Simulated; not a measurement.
# Rb2I2Ag2Br2, r2SCAN: a self-consistent calculation at fixed positions

Program: an electronic-structure code (development build), plane waves with its own PAW datasets. The cell is a known structure type with other elements put in, at an estimated volume. It was generated, and needn't be a real material.

## Input

Lengths are in Å, energies in eV and positions fractional. Keys for the starting density, mixing and convergence are left out.

```yaml
crystal:
  lattice:
    - [4.81813, 0.0, 0.0]
    - [2.409065, -7.809564, 0.0]
    - [0.0, 0.0, -7.61775]
  atoms:
    - { symbol: Rb, position: [0.39647, 0.20706, 0.25] }
    - { symbol: Rb, position: [0.60353, 0.79294, 0.75] }
    - { symbol: I, position: [0.29755, 0.4049, 0.75] }
    - { symbol: I, position: [0.70245, 0.5951, 0.25] }
    - { symbol: Ag, position: [0.88317, 0.23366, 0.75] }
    - { symbol: Ag, position: [0.11683, 0.76634, 0.25] }
    - { symbol: Br, position: [0.0, 0.0, 0.5] }
    - { symbol: Br, position: [0.0, 0.0, 0.0] }
kpoints:
  mp_grid: { grid: [4, 3, 3], shift: [0.5, 0.5, 0.5] }
magnetization:
  spin_polarized: false
scf:
  occupations: { method: fermi_dirac, width: 0.0178 }
  lower_state_search: "off"
hamiltonian:
  pseudopotentials: { kind: paw }
  xc: r2scan
basis:
  ecutwfc: 500
```

## Result

- Free energy: -42414.6371 eV per cell, -5301.8296 eV per atom (its zero depends on the PAW datasets)
- Energy extrapolated to zero smearing: -42414.6371 eV per cell
- Valence electrons: 104
- k-points at the start of the run: 12
- Spin: not polarised

Electrons near each atom are the smooth valence density's integral over a sphere (radii in Å: Rb 1.40, I 1.40, Ag 1.40, Br 1.40). The spheres may overlap, only waves up to 11 Å⁻¹ are summed, and the values aren't ionic charges.

| Atom | Electrons |
|---|---|
| Rb 1 | 7.45 |
| Rb 2 | 7.45 |
| I 3 | 15.13 |
| I 4 | 15.13 |
| Ag 5 | 18.05 |
| Ag 6 | 18.05 |
| Br 7 | 6.18 |
| Br 8 | 6.18 |

Long-wave Fourier components of the smooth valence density, as its integral over the cell times exp(-iG·r), in electrons:

| h k l | d, Å | Re | Im |
|---|---|---|---|
| 0 1 0 | 7.810 | -5.64 | 0.00 |
| 0 1 1 | 5.453 | 36.0 | 0.00 |
| 0 1 -1 | 5.453 | -36.0 | 0.00 |
| 1 0 0 | 4.604 | 15.5 | 0.00 |
| 1 1 0 | 4.604 | 15.5 | 0.00 |
| 1 0 1 | 3.940 | -2.85 | 0.00 |
| 1 0 -1 | 3.940 | 2.85 | 0.00 |
| 1 1 1 | 3.940 | 2.85 | 0.00 |
| 1 1 -1 | 3.940 | -2.85 | 0.00 |
| 0 2 0 | 3.905 | -20.7 | 0.00 |
| 0 0 2 | 3.809 | -55.6 | 0.00 |
| 1 2 0 | 3.536 | 12.6 | 0.00 |
| 1 -1 0 | 3.536 | 12.6 | 0.00 |
| 0 2 1 | 3.475 | -20.6 | 0.00 |

This state isn't known to be the ground state.
